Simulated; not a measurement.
# Y2As2O8, PBE: a self-consistent calculation at fixed positions

Program: an electronic-structure code (development build), plane waves with its own PAW datasets. The cell is strained, with displaced atoms. It was generated, and needn't be a real material.

## Input

Lengths are in Å, energies in eV and positions fractional. Keys for the starting density, mixing and convergence are left out.

```yaml
crystal:
  lattice:
    - [-3.388825, 3.443719, 3.15666]
    - [3.370415, -3.42817, 3.119337]
    - [3.459175, 3.49852, -3.139571]
  atoms:
    - { symbol: "Y", position: [0.040385, 0.031573, 0.026291] }
    - { symbol: "Y", position: [0.75475, 0.265219, 0.500909] }
    - { symbol: As, position: [0.489847, 0.491203, 0.97796] }
    - { symbol: As, position: [0.238869, 0.735931, 0.514339] }
    - { symbol: O, position: [0.473419, 0.283491, 0.16891] }
    - { symbol: O, position: [0.055766, 0.376087, 0.328244] }
    - { symbol: O, position: [0.123723, 0.27602, 0.799617] }
    - { symbol: O, position: [0.076169, 0.725396, 0.672715] }
    - { symbol: O, position: [0.291294, 0.97103, 0.339814] }
    - { symbol: O, position: [0.697924, 0.529273, 0.828399] }
    - { symbol: O, position: [0.624181, 0.943873, 0.679266] }
    - { symbol: O, position: [0.697996, 0.894609, 0.188161] }
kpoints:
  mp_grid: { grid: [4, 4, 4], shift: [0.0, 0.0, 0.5] }
magnetization:
  spin_polarized: false
scf:
  occupations: { method: fermi_dirac }
  lower_state_search: "off"
hamiltonian:
  pseudopotentials: { kind: paw }
  xc: pbe
basis:
  ecutwfc: 420
```

## Result

- Free energy: -21953.4784 eV per cell, -1829.4565 eV per atom (its zero depends on the PAW datasets)
- Energy extrapolated to zero smearing: -21953.4784 eV per cell
- Valence electrons: 100
- k-points at the start of the run: 32
- Spin: not polarised

Electrons near each atom are the smooth valence density's integral over a sphere (radii in Å: Y 1.40, As 1.40, O 0.95). The spheres may overlap, only waves up to 11 Å⁻¹ are summed, and the values aren't ionic charges.

| Atom | Electrons |
|---|---|
| Y 1 | 9.29 |
| Y 2 | 9.30 |
| As 3 | 15.92 |
| As 4 | 17.00 |
| O 5 | 5.79 |
| O 6 | 5.91 |
| O 7 | 5.81 |
| O 8 | 6.14 |
| O 9 | 5.72 |
| O 10 | 5.85 |
| O 11 | 5.72 |
| O 12 | 5.70 |

Long-wave Fourier components of the smooth valence density, as the integral over the cell of the density times exp(-iG·r), in electrons:

| h k l | d, Å | Re | Im |
|---|---|---|---|
| 0 0 1 | 4.918 | -1.62 | 2.00 |
| 1 -1 0 | 4.819 | -0.60 | -0.25 |
| 1 0 0 | 4.667 | -3.95 | -7.23 |
| 0 1 -1 | 4.644 | 0.15 | -2.27 |
| 1 0 -1 | 4.635 | -7.35 | 4.61 |
| 0 1 0 | 4.607 | -3.54 | 0.36 |
| 1 -1 1 | 3.470 | 40.9 | -0.74 |
| 1 -1 -1 | 3.414 | 40.8 | -1.43 |
| 1 1 -1 | 3.138 | -0.56 | -4.77 |
| 1 0 1 | 2.796 | -12.2 | 10.0 |
| 0 1 -2 | 2.792 | -15.0 | 15.0 |
| 1 0 -2 | 2.775 | -8.61 | -9.06 |
| 0 1 1 | 2.768 | -12.6 | -16.1 |
| 2 -1 0 | 2.764 | -13.3 | 11.0 |

This state isn't known to be the ground state.
